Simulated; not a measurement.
# LuAg2, PBE0: a self-consistent calculation at fixed positions

Program: an electronic-structure code (development build), plane waves with its own PAW datasets. The cell is a known structure type with other elements put in, then strained and with its atoms displaced. It was generated, and needn't be a real material.

## Input

Lengths are in Å, energies in eV and positions fractional. Keys for the starting density, mixing and convergence are left out.

```yaml
crystal:
  lattice:
    - [0.010548, 2.930923, 3.023366]
    - [3.021895, -0.091071, 3.124985]
    - [3.072619, 3.083266, -0.141796]
  atoms:
    - { symbol: Lu, position: [0.033464, 0.010239, 0.989247] }
    - { symbol: Ag, position: [0.248585, 0.312547, 0.21345] }
    - { symbol: Ag, position: [0.802608, 0.754787, 0.694176] }
kpoints:
  mp_grid: { grid: [3, 3, 3], shift: [0, 0, 0] }
magnetization:
  spin_polarized: false
scf:
  occupations: { method: fermi_dirac, width: 0.0263 }
hamiltonian:
  pseudopotentials: { kind: paw }
  xc: pbe0
basis:
  ecutwfc: 420
```

## Result

The hybrid ran on the mesh above. Its free energy and density were then corrected to a 5×5×5 mesh, by adding the change that a PBE run showed between the two meshes.

- Free energy: -29914.2106 eV per cell, -9971.4035 eV per atom (its zero depends on the PAW datasets)
- Valence electrons: 63
- k-points at the start of the run: 14
- Spin: not polarised

Electrons near each atom are the smooth valence density's integral over a sphere (radii in Å: Lu 1.40, Ag 1.40). The spheres may overlap, only waves up to 11 Å⁻¹ are summed, and the values aren't ionic charges.

| Atom | Electrons |
|---|---|
| Lu 1 | 23.25 |
| Ag 2 | 18.42 |
| Ag 3 | 18.41 |

Long-wave Fourier components of the smooth valence density, as its integral over the cell times exp(-iG·r), in electrons:

| h k l | d, Å | Re | Im |
|---|---|---|---|
| 0 0 1 | 3.686 | 17.3 | 0.80 |
| 0 1 0 | 3.605 | 13.8 | -0.14 |
| 1 1 1 | 3.470 | 20.1 | -3.97 |
| 1 0 0 | 3.452 | 22.7 | -4.59 |
| 1 1 0 | 3.138 | -7.29 | 4.71 |
| 1 0 1 | 3.045 | -7.95 | -5.75 |
| 0 1 1 | 3.041 | -7.33 | -1.88 |
| 0 1 -1 | 2.276 | 31.1 | -11.2 |
| 1 0 -1 | 2.197 | 29.7 | -11.8 |
| 1 1 2 | 2.173 | 31.5 | 1.90 |
| 1 2 1 | 2.171 | 30.3 | -8.84 |
| 1 -1 0 | 2.131 | 30.2 | -1.09 |
| 2 1 1 | 2.104 | 29.4 | -9.65 |
| 1 1 -1 | 1.934 | 12.0 | -4.52 |

This state isn't known to be the ground state.
